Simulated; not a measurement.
# Tb2O2Na2, r2SCAN50: a self-consistent calculation at fixed positions

Program: an electronic-structure code (development build), plane waves with its own PAW datasets. The cell is a known structure type with other elements put in, at an estimated volume. It was generated, and needn't be a real material.

## Input

Lengths are in Å, energies in eV and positions fractional. Keys for the starting density, mixing and convergence are left out.

```yaml
crystal:
  lattice:
    - [3.820995, 0.0, 0.0]
    - [0.0, 3.820995, 0.0]
    - [0.0, 0.0, 7.24724]
  atoms:
    - { symbol: Tb, position: [0.0, 0.5, 0.16], spin: 6.0 }
    - { symbol: Tb, position: [0.5, 0.0, 0.84], spin: 6.0 }
    - { symbol: O, position: [0.0, 0.0, 0.0] }
    - { symbol: O, position: [0.5, 0.5, 0.0] }
    - { symbol: Na, position: [0.0, 0.5, 0.64] }
    - { symbol: Na, position: [0.5, 0.0, 0.36] }
kpoints:
  mp_grid: { grid: [5, 5, 3], shift: [0, 0, 0] }
magnetization:
  spin_polarized: true
scf:
  occupations: { method: fermi_dirac, width: 0.0332 }
hamiltonian:
  pseudopotentials: { kind: paw }
  xc: r2scan50
basis:
  ecutwfc: 500
```

## Result

- Free energy: -24019.8044 eV per cell, -4003.3007 eV per atom (its zero depends on the PAW datasets)
- Energy extrapolated to zero smearing: -24019.8044 eV per cell
- Valence electrons: 68
- k-points at the start of the run: 12
- Spin: collinear
- Total spin moment of the cell: about 12.0 μB

Electrons near each atom are the smooth valence density's integral over a sphere (radii in Å: Tb 1.40, O 0.95, Na 1.40). The spheres may overlap, only waves up to 11 Å⁻¹ are summed, and the values aren't ionic charges. The spin moments are the program's own, from other spheres that don't overlap.

| Atom | Electrons | Spin moment, μB |
|---|---|---|
| Tb 1 | 16.84 | 5.95 |
| Tb 2 | 16.85 | 5.95 |
| O 3 | 5.86 | -0.03 |
| O 4 | 5.86 | -0.03 |
| Na 5 | 8.49 | -0.01 |
| Na 6 | 8.49 | -0.01 |

Long-wave Fourier components of the smooth valence density, as its integral over the cell times exp(-iG·r), in electrons:

| h k l | d, Å | Re | Im |
|---|---|---|---|
| 0 0 1 | 7.247 | 18.9 | 0.00 |
| 0 0 2 | 3.624 | -3.45 | 0.01 |
| 0 1 1 | 3.380 | 0.00 | 10.4 |
| 0 1 -1 | 3.380 | 0.00 | -10.4 |
| 1 0 1 | 3.380 | 0.00 | -10.4 |
| 1 0 -1 | 3.380 | 0.00 | 10.4 |
| 1 1 0 | 2.702 | -25.0 | 0.00 |
| 1 -1 0 | 2.702 | -25.0 | 0.00 |
| 0 1 2 | 2.629 | 0.00 | 31.1 |
| 0 1 -2 | 2.629 | 0.00 | -31.1 |
| 1 0 2 | 2.629 | -0.01 | -31.1 |
| 1 0 -2 | 2.629 | -0.01 | 31.1 |
| 1 1 1 | 2.532 | 5.15 | 0.00 |
| 1 1 -1 | 2.532 | 5.15 | 0.00 |

This state isn't known to be the ground state. A hybrid can settle in a wrong state on a partly filled d or f shell, so these values are doubtful.
